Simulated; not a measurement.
# Cu5Eu, r2SCAN: a self-consistent calculation at fixed positions

Program: an electronic-structure code (development build), plane waves with its own PAW datasets. The cell is a known structure type with other elements put in, then strained and with its atoms displaced. It was generated, and needn't be a real material.

## Input

Lengths are in Å, energies in eV and positions fractional. Keys for the starting density, mixing and convergence are left out.

```yaml
crystal:
  lattice:
    - [5.196728, -0.003041, -0.074228]
    - [-2.600997, 4.455684, 0.097201]
    - [-0.060903, 0.056927, 4.207327]
  atoms:
    - { symbol: Cu, position: [0.329338, 0.683477, 0.007492] }
    - { symbol: Cu, position: [0.679333, 0.370082, 0.018736] }
    - { symbol: Eu, position: [0.983315, 0.01574, 0.977023] }
    - { symbol: Cu, position: [0.551031, 0.05222, 0.486749] }
    - { symbol: Cu, position: [0.521914, 0.506436, 0.487624] }
    - { symbol: Cu, position: [0.024683, 0.508869, 0.485546] }
kpoints:
  mp_grid: { grid: [4, 4, 4], shift: [0.0, 0.5, 0.5] }
magnetization:
  spin_polarized: false
scf:
  occupations: { method: gaussian, width: 0.0729 }
  lower_state_search: standard
hamiltonian:
  pseudopotentials: { kind: paw }
  xc: r2scan
basis:
  ecutwfc: 500
```

## Result

- Free energy: -41929.2636 eV per cell, -6988.2106 eV per atom (its zero depends on the PAW datasets)
- Energy extrapolated to zero smearing: -41929.2536 eV per cell
- Valence electrons: 112
- k-points at the start of the run: 32
- Spin: not polarised

Electrons near each atom are the smooth valence density's integral over a sphere (radii in Å: Cu 1.40, Eu 1.40). The spheres may overlap, only waves up to 11 Å⁻¹ are summed, and the values aren't ionic charges.

| Atom | Electrons |
|---|---|
| Cu 1 | 18.56 |
| Cu 2 | 18.65 |
| Eu 3 | 14.64 |
| Cu 4 | 18.62 |
| Cu 5 | 18.64 |
| Cu 6 | 18.63 |

Long-wave Fourier components of the smooth valence density, as the integral over the cell of the density times exp(-iG·r), in electrons:

| h k l | d, Å | Re | Im |
|---|---|---|---|
| 1 -1 0 | 4.489 | -20.6 | 0.18 |
| 1 0 0 | 4.486 | -18.6 | 6.74 |
| 0 1 0 | 4.453 | -23.3 | -1.93 |
| 0 0 1 | 4.205 | -4.27 | -5.10 |
| 1 -1 -1 | 3.129 | 11.4 | -3.80 |
| 0 1 1 | 3.099 | 8.36 | 9.42 |
| 1 0 -1 | 3.085 | 9.19 | -6.57 |
| 1 0 1 | 3.051 | 11.4 | 0.34 |
| 0 1 -1 | 3.017 | 9.70 | 0.99 |
| 1 -1 1 | 3.011 | 8.39 | 3.86 |
| 2 -1 0 | 2.598 | 21.3 | 7.99 |
| 1 -2 0 | 2.578 | 20.7 | 6.38 |
| 1 1 0 | 2.577 | 23.8 | 3.43 |
| 2 -2 0 | 2.244 | 30.7 | -5.46 |

This state isn't known to be the ground state. Spin polarisation was switched off, and a magnetic state may lie much lower.
